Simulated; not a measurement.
# CaMg2As2, PBE: a self-consistent calculation at fixed positions

Program: an electronic-structure code (development build), plane waves with its own PAW datasets. The cell is strained, with displaced atoms. It was generated, and needn't be a real material.

## Input

Lengths are in Å, energies in eV and positions fractional. Keys for the starting density, mixing and convergence are left out.

```yaml
crystal:
  lattice:
    - [2.184936, 3.829233, 0.057063]
    - [-2.184099, 3.82875, 0.064758]
    - [-0.012642, 0.115548, 7.39993]
  atoms:
    - { symbol: Ca, position: [0.021341, 0.974264, 0.009522] }
    - { symbol: Mg, position: [0.338201, 0.317735, 0.632048] }
    - { symbol: Mg, position: [0.668076, 0.681453, 0.37097] }
    - { symbol: As, position: [0.325349, 0.348244, 0.241939] }
    - { symbol: As, position: [0.663892, 0.673302, 0.756612] }
kpoints:
  mp_grid: { grid: [5, 5, 3], shift: [0.0, 0.0, 0.0] }
magnetization:
  spin_polarized: false
scf:
  occupations: { method: fermi_dirac }
  lower_state_search: "off"
hamiltonian:
  pseudopotentials: { kind: paw }
  xc: pbe
basis:
  ecutwfc: 420
```

## Result

- Free energy: -15381.3063 eV per cell, -3076.2613 eV per atom (its zero depends on the PAW datasets)
- Energy extrapolated to zero smearing: -15381.3062 eV per cell
- Valence electrons: 60
- k-points at the start of the run: 38
- Spin: not polarised

Electrons near each atom are the smooth valence density's integral over a sphere (radii in Å: Ca 1.40, Mg 1.40, As 1.40). The spheres may overlap, only waves up to 11 Å⁻¹ are summed, and the values aren't ionic charges.

| Atom | Electrons |
|---|---|
| Ca 1 | 8.39 |
| Mg 2 | 8.93 |
| Mg 3 | 8.92 |
| As 4 | 14.16 |
| As 5 | 14.14 |

Long-wave Fourier components of the smooth valence density, as the integral over the cell of the density times exp(-iG·r), in electrons:

| h k l | d, Å | Re | Im |
|---|---|---|---|
| 0 0 1 | 7.397 | -2.51 | -0.38 |
| 1 1 0 | 3.828 | -13.7 | 0.73 |
| 1 0 0 | 3.795 | -12.6 | -1.13 |
| 0 1 0 | 3.794 | -12.0 | 1.89 |
| 0 0 2 | 3.699 | -17.5 | -0.98 |
| 1 1 1 | 3.444 | 21.8 | -0.66 |
| 0 1 1 | 3.402 | 1.08 | 1.75 |
| 1 0 1 | 3.394 | 0.97 | -2.38 |
| 1 0 -1 | 3.359 | 20.4 | 0.13 |
| 1 1 -1 | 3.357 | 1.36 | 1.17 |
| 0 1 -1 | 3.351 | 18.2 | -0.04 |
| 1 1 2 | 2.703 | 27.3 | -1.16 |
| 0 1 2 | 2.673 | 1.45 | -0.07 |
| 1 0 2 | 2.666 | 1.32 | -0.52 |

This state isn't known to be the ground state.
